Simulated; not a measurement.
# Bi2CaC2O8Se, r2SCAN: a self-consistent calculation at fixed positions

Program: an electronic-structure code (development build), plane waves with its own PAW datasets. The cell is a crystal's, with a point defect. It was generated, and needn't be a real material.

## Input

Lengths are in Å, energies in eV and positions fractional. Keys for the starting density, mixing and convergence are left out.

```yaml
crystal:
  lattice:
    - [0.040613, 4.09158, -0.061412]
    - [4.030822, 0.040599, 0.072255]
    - [1.827679, 2.242846, -11.685435]
  atoms:
    - { symbol: Bi, position: [0.69752, 0.68073, 0.611689] }
    - { symbol: Bi, position: [0.291087, 0.304916, 0.38953] }
    - { symbol: Ca, position: [0.483196, 0.496284, 0.006174] }
    - { symbol: C, position: [0.922186, 0.91062, 0.175611] }
    - { symbol: C, position: [0.046659, 0.081298, 0.826061] }
    - { symbol: O, position: [0.271217, 0.743354, 0.493455] }
    - { symbol: O, position: [0.742411, 0.249827, 0.513493] }
    - { symbol: O, position: [0.653796, 0.932861, 0.118287] }
    - { symbol: O, position: [0.259506, 0.980776, 0.10991] }
    - { symbol: O, position: [0.357215, 0.021818, 0.877767] }
    - { symbol: O, position: [0.733768, 0.068557, 0.877644] }
    - { symbol: O, position: [0.857163, 0.889866, 0.299677] }
    - { symbol: O, position: [0.149808, 0.096299, 0.678512] }
    - { symbol: Se, position: [0.950374, 0.36705, 0.19165] }
kpoints:
  mp_grid: { grid: [5, 5, 2], shift: [0.5, 0.0, 0.5] }
magnetization:
  spin_polarized: true
scf:
  occupations: { method: fermi_dirac, width: 0.0456 }
hamiltonian:
  pseudopotentials: { kind: paw }
  xc: r2scan
basis:
  ecutwfc: 500
```

## Result

- Free energy: -37156.8723 eV per cell, -2654.0623 eV per atom (its zero depends on the PAW datasets)
- Energy extrapolated to zero smearing: -37156.8595 eV per cell
- Valence electrons: 112
- k-points at the start of the run: 25
- Spin: collinear
- Total spin moment of the cell: about 1.4 μB

Electrons near each atom are the smooth valence density's integral over a sphere (radii in Å: Bi 1.40, Ca 1.40, C 1.06, O 0.95, Se 1.40). The spheres may overlap, only waves up to 11 Å⁻¹ are summed, and the values aren't ionic charges. The spin moments are the program's own, from other spheres that don't overlap.

| Atom | Electrons | Spin moment, μB |
|---|---|---|
| Bi 1 | 12.46 | 0.00 |
| Bi 2 | 12.50 | 0.00 |
| Ca 3 | 8.43 | 0.01 |
| C 4 | 4.92 | 0.04 |
| C 5 | 4.34 | 0.01 |
| O 6 | 5.61 | 0.01 |
| O 7 | 5.63 | 0.01 |
| O 8 | 5.85 | 0.12 |
| O 9 | 5.82 | 0.19 |
| O 10 | 5.74 | 0.14 |
| O 11 | 5.97 | 0.10 |
| O 12 | 5.74 | 0.18 |
| O 13 | 5.48 | 0.00 |
| Se 14 | 15.57 | 0.10 |

Long-wave Fourier components of the smooth valence density, as its integral over the cell times exp(-iG·r), in electrons:

| h k l | d, Å | Re | Im |
|---|---|---|---|
| 0 0 1 | 11.681 | -2.12 | -14.4 |
| 0 0 2 | 5.841 | 2.94 | -11.8 |
| 1 0 1 | 4.049 | -3.20 | -10.5 |
| 1 0 0 | 4.008 | 2.79 | 3.41 |
| 0 1 0 | 3.994 | 8.99 | -9.65 |
| 0 1 1 | 3.946 | 1.44 | 5.43 |
| 0 0 3 | 3.894 | -12.9 | 6.30 |
| 1 0 2 | 3.667 | -8.53 | -12.6 |
| 0 1 -1 | 3.632 | 16.4 | -10.8 |
| 1 0 -1 | 3.576 | -1.54 | 12.8 |
| 0 1 2 | 3.526 | 4.59 | 11.5 |
| 1 0 3 | 3.125 | -33.4 | 0.69 |
| 0 1 -2 | 3.107 | -18.0 | -0.23 |
| 1 0 -2 | 3.032 | -34.4 | 2.19 |

This state isn't known to be the ground state.
